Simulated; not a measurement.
# Er2TiGeO6, a composed functional: a self-consistent calculation at fixed positions

Program: an electronic-structure code (development build), plane waves with its own PAW datasets. The cell is a known structure type with other elements put in, at an estimated volume. It was generated, and needn't be a real material.

## Input

Lengths are in Å, energies in eV and positions fractional. Keys for the starting density, mixing and convergence are left out.

```yaml
crystal:
  lattice:
    - [0.0, 3.7480592, 3.7480592]
    - [3.7480592, 0.0, 3.7480592]
    - [3.7480592, 3.7480592, 0.0]
  atoms:
    - { symbol: Er, position: [0.25, 0.25, 0.25] }
    - { symbol: Er, position: [0.75, 0.75, 0.75] }
    - { symbol: Ti, position: [0.5, 0.5, 0.5] }
    - { symbol: Ge, position: [0.0, 0.0, 0.0] }
    - { symbol: O, position: [0.7628, 0.2372, 0.2372] }
    - { symbol: O, position: [0.2372, 0.7628, 0.2372] }
    - { symbol: O, position: [0.2372, 0.7628, 0.7628] }
    - { symbol: O, position: [0.7628, 0.2372, 0.7628] }
    - { symbol: O, position: [0.2372, 0.2372, 0.7628] }
    - { symbol: O, position: [0.7628, 0.7628, 0.2372] }
kpoints:
  mp_grid: { grid: [4, 4, 4], shift: [0.0, 0.0, 0.0] }
magnetization:
  spin_polarized: false
scf:
  occupations: { method: fermi_dirac }
  lower_state_search: "off"
hamiltonian:
  pseudopotentials: { kind: paw }
  xc:
    exchange: { pbe: { weight: 1.0, kappa: 0.666, mu: 0.1686 } }
    correlation: pbesol
basis:
  ecutwfc: 420
```

## Result

- Free energy: -34219.4683 eV per cell, -3421.9468 eV per atom (its zero depends on the PAW datasets)
- Energy extrapolated to zero smearing: -34218.9110 eV per cell
- Valence electrons: 106
- k-points at the start of the run: 8
- Spin: not polarised

Electrons near each atom are the smooth valence density's integral over a sphere (radii in Å: Er 1.40, Ti 1.40, Ge 1.40, O 0.95). The spheres may overlap, only waves up to 11 Å⁻¹ are summed, and the values aren't ionic charges.

| Atom | Electrons |
|---|---|
| Er 1 | 20.00 |
| Er 2 | 20.00 |
| Ti 3 | 12.03 |
| Ge 4 | 16.23 |
| O 5 | 5.83 |
| O 6 | 5.83 |
| O 7 | 5.83 |
| O 8 | 5.83 |
| O 9 | 5.83 |
| O 10 | 5.83 |

Long-wave Fourier components of the smooth valence density, as its integral over the cell times exp(-iG·r), in electrons:

| h k l | d, Å | Re | Im |
|---|---|---|---|
| 0 0 1 | 4.328 | 4.70 | 0.00 |
| 0 1 0 | 4.328 | 4.70 | 0.00 |
| 1 0 0 | 4.328 | 4.70 | 0.00 |
| 1 1 1 | 4.328 | 4.70 | 0.00 |
| 0 1 1 | 3.748 | -3.81 | 0.00 |
| 1 0 1 | 3.748 | -3.81 | 0.00 |
| 1 1 0 | 3.748 | -3.81 | 0.00 |
| 1 2 1 | 2.650 | 34.1 | 0.00 |
| 2 1 1 | 2.650 | 34.1 | 0.00 |
| 0 1 -1 | 2.650 | 34.1 | 0.00 |
| 1 0 -1 | 2.650 | 34.1 | 0.00 |
| 1 1 2 | 2.650 | 34.1 | 0.00 |
| 1 -1 0 | 2.650 | 34.1 | 0.00 |
| 0 1 2 | 2.260 | 1.93 | 0.00 |

This state isn't known to be the ground state.
